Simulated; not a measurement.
# Pr2Se8Ge2Mn2, r2SCAN: a self-consistent calculation at fixed positions

Program: an electronic-structure code (development build), plane waves with its own PAW datasets. The cell is a known structure type with other elements put in, at an estimated volume. It was generated, and needn't be a real material.

## Input

Lengths are in Å, energies in eV and positions fractional. Keys for the starting density, mixing and convergence are left out.

```yaml
crystal:
  lattice:
    - [6.57663, 0.0, 0.0]
    - [0.0, 6.752411, 0.0]
    - [-2.697381, 0.0, 8.224939]
  atoms:
    - { symbol: Pr, position: [0.2317, 0.9997, 0.55344] }
    - { symbol: Pr, position: [0.7683, 0.4997, 0.44656] }
    - { symbol: Se, position: [0.0097, 0.2588, 0.28353] }
    - { symbol: Se, position: [0.9903, 0.7588, 0.71647] }
    - { symbol: Se, position: [0.0327, 0.275, 0.73059] }
    - { symbol: Se, position: [0.9673, 0.775, 0.26941] }
    - { symbol: Se, position: [0.4148, 0.5346, 0.15133] }
    - { symbol: Se, position: [0.5852, 0.0346, 0.84867] }
    - { symbol: Se, position: [0.5771, 0.0852, 0.42233] }
    - { symbol: Se, position: [0.4229, 0.5852, 0.57767] }
    - { symbol: Ge, position: [0.2168, 0.532, 0.3182] }
    - { symbol: Ge, position: [0.7832, 0.032, 0.6818] }
    - { symbol: Mn, position: [0.2576, 0.0114, 0.0624] }
    - { symbol: Mn, position: [0.7424, 0.5114, 0.9376] }
kpoints:
  mp_grid: { grid: [3, 3, 3], shift: [0.0, 0.0, 0.5] }
magnetization:
  spin_polarized: false
scf:
  occupations: { method: fermi_dirac }
  lower_state_search: standard
hamiltonian:
  pseudopotentials: { kind: paw }
  xc: r2scan
basis:
  ecutwfc: 500
```

## Result

- Free energy: -74134.0844 eV per cell, -5295.2917 eV per atom (its zero depends on the PAW datasets)
- Energy extrapolated to zero smearing: -74133.6711 eV per cell
- Valence electrons: 212
- k-points at the start of the run: 10
- Spin: not polarised

Electrons near each atom are the smooth valence density's integral over a sphere (radii in Å: Pr 1.40, Se 1.40, Ge 1.40, Mn 1.40). The spheres may overlap, only waves up to 11 Å⁻¹ are summed, and the values aren't ionic charges.

| Atom | Electrons |
|---|---|
| Pr 1 | 10.41 |
| Pr 2 | 10.41 |
| Se 3 | 15.24 |
| Se 4 | 15.24 |
| Se 5 | 15.19 |
| Se 6 | 15.19 |
| Se 7 | 15.16 |
| Se 8 | 15.16 |
| Se 9 | 15.23 |
| Se 10 | 15.23 |
| Ge 11 | 13.57 |
| Ge 12 | 13.57 |
| Mn 13 | 13.65 |
| Mn 14 | 13.65 |

Long-wave Fourier components of the smooth valence density, as its integral over the cell times exp(-iG·r), in electrons:

| h k l | d, Å | Re | Im |
|---|---|---|---|
| 0 0 1 | 8.225 | -25.3 | 0.00 |
| 1 0 0 | 6.249 | 12.9 | 0.00 |
| 1 0 -1 | 5.948 | 20.4 | 0.00 |
| 0 1 1 | 5.219 | 2.01 | 25.8 |
| 0 1 -1 | 5.219 | -2.01 | -25.8 |
| 1 1 0 | 4.586 | 5.08 | 5.17 |
| 1 -1 0 | 4.586 | -5.08 | 5.17 |
| 1 1 -1 | 4.463 | -8.49 | -11.8 |
| 1 -1 -1 | 4.463 | 8.49 | -11.8 |
| 1 0 1 | 4.364 | -31.5 | 0.00 |
| 0 0 2 | 4.112 | -27.5 | 0.00 |
| 1 0 -2 | 4.066 | -22.5 | 0.00 |
| 1 1 1 | 3.665 | -4.04 | -23.3 |
| 1 -1 1 | 3.665 | 4.04 | -23.3 |

This state isn't known to be the ground state.
